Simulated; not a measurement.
# Mg4Te8, PBE: a self-consistent calculation at fixed positions

Program: an electronic-structure code (development build), plane waves with its own PAW datasets. The cell is a slab in vacuum. It was generated, and needn't be a real material.

## Input

Lengths are in Å, energies in eV and positions fractional. Keys for the starting density, mixing and convergence are left out.

```yaml
crystal:
  lattice:
    - [6.934355, 0.0, 0.0]
    - [-0.092784, 6.865867, 0.0]
    - [0.0, 0.0, 16.898567]
  atoms:
    - { symbol: Mg, position: [0.005242, 0.037819, 0.29977] }
    - { symbol: Mg, position: [0.50822, 0.555437, 0.296973] }
    - { symbol: Mg, position: [0.993129, 0.514221, 0.101875] }
    - { symbol: Mg, position: [0.498048, 0.001987, 0.104492] }
    - { symbol: Te, position: [0.380962, 0.406062, 0.052965] }
    - { symbol: Te, position: [0.893531, 0.128018, 0.15179] }
    - { symbol: Te, position: [0.61128, 0.941593, 0.341752] }
    - { symbol: Te, position: [0.113754, 0.652183, 0.25118] }
    - { symbol: Te, position: [0.614051, 0.622533, 0.13822] }
    - { symbol: Te, position: [0.106963, 0.901631, 0.056942] }
    - { symbol: Te, position: [0.385541, 0.143795, 0.256971] }
    - { symbol: Te, position: [0.90013, 0.421811, 0.345951] }
kpoints:
  mp_grid: { grid: [3, 3, 1], shift: [0.0, 0.5, 0.0] }
magnetization:
  spin_polarized: false
scf:
  occupations: { method: gaussian, width: 0.0978 }
  lower_state_search: "off"
hamiltonian:
  pseudopotentials: { kind: paw }
  xc: pbe
basis:
  ecutwfc: 420
```

## Result

- Free energy: -63539.0960 eV per cell, -5294.9247 eV per atom (its zero depends on the PAW datasets)
- Energy extrapolated to zero smearing: -63539.0960 eV per cell
- Valence electrons: 168
- k-points at the start of the run: 5
- Spin: not polarised

Electrons near each atom are the smooth valence density's integral over a sphere (radii in Å: Mg 1.40, Te 1.40). The spheres may overlap, only waves up to 11 Å⁻¹ are summed, and the values aren't ionic charges.

| Atom | Electrons |
|---|---|
| Mg 1 | 8.96 |
| Mg 2 | 8.84 |
| Mg 3 | 8.92 |
| Mg 4 | 8.85 |
| Te 5 | 14.16 |
| Te 6 | 14.20 |
| Te 7 | 14.23 |
| Te 8 | 14.19 |
| Te 9 | 14.24 |
| Te 10 | 14.15 |
| Te 11 | 14.25 |
| Te 12 | 14.14 |

Long-wave Fourier components of the smooth valence density, as its integral over the cell times exp(-iG·r), in electrons:

| h k l | d, Å | Re | Im |
|---|---|---|---|
| 0 0 1 | 16.899 | 40.2 | -123 |
| 0 0 2 | 8.449 | -35.7 | -25.9 |
| 1 0 0 | 6.934 | 1.82 | -1.12 |
| 0 1 0 | 6.866 | 1.08 | 0.47 |
| 1 0 1 | 6.415 | 4.06 | -16.9 |
| 1 0 -1 | 6.415 | -4.40 | -13.6 |
| 0 1 1 | 6.361 | -1.84 | 0.23 |
| 0 1 -1 | 6.361 | -1.96 | 4.58 |
| 0 0 3 | 5.633 | 24.8 | -17.6 |
| 1 0 2 | 5.360 | -9.71 | -6.88 |
| 1 0 -2 | 5.360 | 7.76 | -6.05 |
| 0 1 2 | 5.328 | -0.69 | 2.56 |
| 0 1 -2 | 5.328 | -6.67 | -0.83 |
| 1 -1 0 | 4.912 | -0.89 | -0.40 |

This state isn't known to be the ground state.
